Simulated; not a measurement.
# Tm4Mn4Si4, PBE: a self-consistent calculation at fixed positions

Program: an electronic-structure code (development build), plane waves with its own PAW datasets. The cell is a known structure type with other elements put in, at an estimated volume. It was generated, and needn't be a real material.

## Input

Lengths are in Å, energies in eV and positions fractional. Keys for the starting density, mixing and convergence are left out.

```yaml
crystal:
  lattice:
    - [4.13023461, 0.0, 7.89635021]
    - [-2.06511781, 3.57688997, 0.0]
    - [4.13023461, 0.0, -7.89635021]
  atoms:
    - { symbol: Tm, position: [0.0, 0.0, 0.0] }
    - { symbol: Tm, position: [0.5, 0.0, 0.5] }
    - { symbol: Tm, position: [0.25, 0.0, 0.75] }
    - { symbol: Tm, position: [0.75, 0.0, 0.25] }
    - { symbol: Mn, position: [0.29165, 0.6667, 0.04165] }
    - { symbol: Mn, position: [0.79165, 0.6667, 0.54165] }
    - { symbol: Mn, position: [0.2083, 0.3333, 0.4583] }
    - { symbol: Mn, position: [0.7083, 0.3333, 0.9583] }
    - { symbol: Si, position: [0.04165, 0.6667, 0.29165] }
    - { symbol: Si, position: [0.54165, 0.6667, 0.79165] }
    - { symbol: Si, position: [0.4583, 0.3333, 0.2083] }
    - { symbol: Si, position: [0.9583, 0.3333, 0.7083] }
kpoints:
  mp_grid: { grid: [3, 5, 3], shift: [0.0, 0.5, 0.0] }
magnetization:
  spin_polarized: true
scf:
  occupations: { method: fermi_dirac }
hamiltonian:
  pseudopotentials: { kind: paw }
  xc: pbe
basis:
  ecutwfc: 420
```

## Result

- Free energy: -69788.5770 eV per cell, -5815.7147 eV per atom (its zero depends on the PAW datasets)
- Energy extrapolated to zero smearing: -69788.0581 eV per cell
- Valence electrons: 168
- k-points at the start of the run: 23 (the crystal's symmetry wasn't imposed)
- Spin: collinear
- Total spin moment of the cell: about 0.0 μB

Electrons near each atom are the smooth valence density's integral over a sphere (radii in Å: Tm 1.40, Mn 1.40, Si 1.40). The spheres may overlap, only waves up to 11 Å⁻¹ are summed, and the values aren't ionic charges. The spin moments are the program's own, from other spheres that don't overlap.

| Atom | Electrons | Spin moment, μB |
|---|---|---|
| Tm 1 | 20.82 | -1.38 |
| Tm 2 | 20.82 | 1.38 |
| Tm 3 | 20.82 | -1.37 |
| Tm 4 | 20.82 | 1.37 |
| Mn 5 | 14.58 | -2.87 |
| Mn 6 | 14.58 | 2.87 |
| Mn 7 | 14.58 | -2.86 |
| Mn 8 | 14.58 | 2.86 |
| Si 9 | 3.59 | 0.01 |
| Si 10 | 3.59 | -0.01 |
| Si 11 | 3.59 | 0.01 |
| Si 12 | 3.59 | -0.01 |

Long-wave Fourier components of the smooth valence density, as the integral over the cell of the density times exp(-iG·r), in electrons:

| h k l | d, Å | Re | Im |
|---|---|---|---|
| 2 0 -2 | 3.948 | 16.0 | 0.00 |
| 0 1 0 | 3.577 | 42.8 | -0.01 |
| 1 -1 1 | 3.577 | 42.8 | -0.01 |
| 1 0 1 | 3.577 | 42.8 | -0.02 |
| 1 1 -1 | 3.258 | 32.9 | 0.00 |
| 1 -1 -1 | 3.258 | -33.0 | 0.01 |
| 2 -1 0 | 3.258 | 32.9 | 0.01 |
| 0 1 -2 | 3.258 | -33.0 | 0.02 |
| 2 0 0 | 3.258 | -32.9 | -0.02 |
| 0 0 2 | 3.258 | 33.0 | 0.00 |
| 2 1 -2 | 2.651 | 78.7 | -0.01 |
| 2 -1 -2 | 2.651 | 78.7 | 0.00 |
| 1 1 -3 | 2.651 | 78.7 | 0.00 |
| 3 -1 -1 | 2.651 | 78.7 | 0.00 |

This state isn't known to be the ground state. An open f shell has many self-consistent states, and a run often ends in a higher one.
